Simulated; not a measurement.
# C2BOH3, PBE: a self-consistent calculation at fixed positions

Program: an electronic-structure code (development build), plane waves with its own PAW datasets. The system is an isolated atom, molecule or cluster in a periodic box.

## Input

Lengths are in Å, energies in eV and positions fractional. Keys for the starting density, mixing and convergence are left out.

```yaml
crystal:
  lattice:
    - [14.572007, 0.0, 0.0]
    - [0.0, 14.380008, 0.0]
    - [0.0, 0.0, 11.597691]
  atoms:
    - { symbol: C, position: [0.421090111, 0.576809026, 0.453905246] }
    - { symbol: C, position: [0.496670179, 0.522489922, 0.477051802] }
    - { symbol: B, position: [0.567885927, 0.462001208, 0.482200717] }
    - { symbol: O, position: [0.650048247, 0.397180096, 0.505293529] }
    - { symbol: H, position: [0.427529912, 0.645375773, 0.439699546] }
    - { symbol: H, position: [0.349951753, 0.551214507, 0.449362244] }
    - { symbol: H, position: [0.623859033, 0.354624227, 0.560300454] }
kpoints:
  mp_grid: { grid: [1, 1, 1], shift: [0.0, 0.0, 0.0] }
magnetization:
  spin_polarized: false
scf:
  occupations: { method: gaussian, width: 0.0621 }
  lower_state_search: "off"
hamiltonian:
  pseudopotentials: { kind: paw }
  xc: pbe
basis:
  ecutwfc: 420
```

## Result

- Free energy: -1269.4759 eV per cell, -181.3537 eV per atom (its zero depends on the PAW datasets)
- Energy extrapolated to zero smearing: -1269.4759 eV per cell
- Valence electrons: 20
- k-points at the start of the run: 1
- Spin: not polarised

Electrons near each atom are the smooth valence density's integral over a sphere (radii in Å: C 1.06, B 1.15, O 0.95, H 0.66). The spheres may overlap, only waves up to 11 Å⁻¹ are summed, and the values aren't ionic charges.

| Atom | Electrons |
|---|---|
| C 1 | 4.49 |
| C 2 | 4.35 |
| B 3 | 3.46 |
| O 4 | 5.82 |
| H 5 | 0.99 |
| H 6 | 0.85 |
| H 7 | 1.06 |

Long-wave Fourier components of the smooth valence density, as its integral over the cell times exp(-iG·r), in electrons:

| h k l | d, Å | Re | Im |
|---|---|---|---|
| 1 0 0 | 14.572 | -15.6 | 3.58 |
| 0 1 0 | 14.380 | -17.0 | -1.55 |
| 0 0 1 | 11.598 | -18.9 | -2.13 |
| 1 1 0 | 10.235 | 18.4 | -2.50 |
| 1 -1 0 | 10.235 | 8.45 | -2.87 |
| 1 0 1 | 9.074 | 13.6 | -1.66 |
| 1 0 -1 | 9.074 | 15.8 | -5.52 |
| 0 1 1 | 9.027 | 17.3 | 3.55 |
| 0 1 -1 | 9.027 | 15.0 | -0.28 |
| 1 1 1 | 7.674 | -17.5 | 0.47 |
| 1 1 -1 | 7.674 | -17.4 | 4.35 |
| 1 -1 1 | 7.674 | -6.12 | 1.48 |
| 1 -1 -1 | 7.674 | -9.74 | 4.52 |
| 2 0 0 | 7.286 | 5.85 | -3.38 |

This state isn't known to be the ground state.
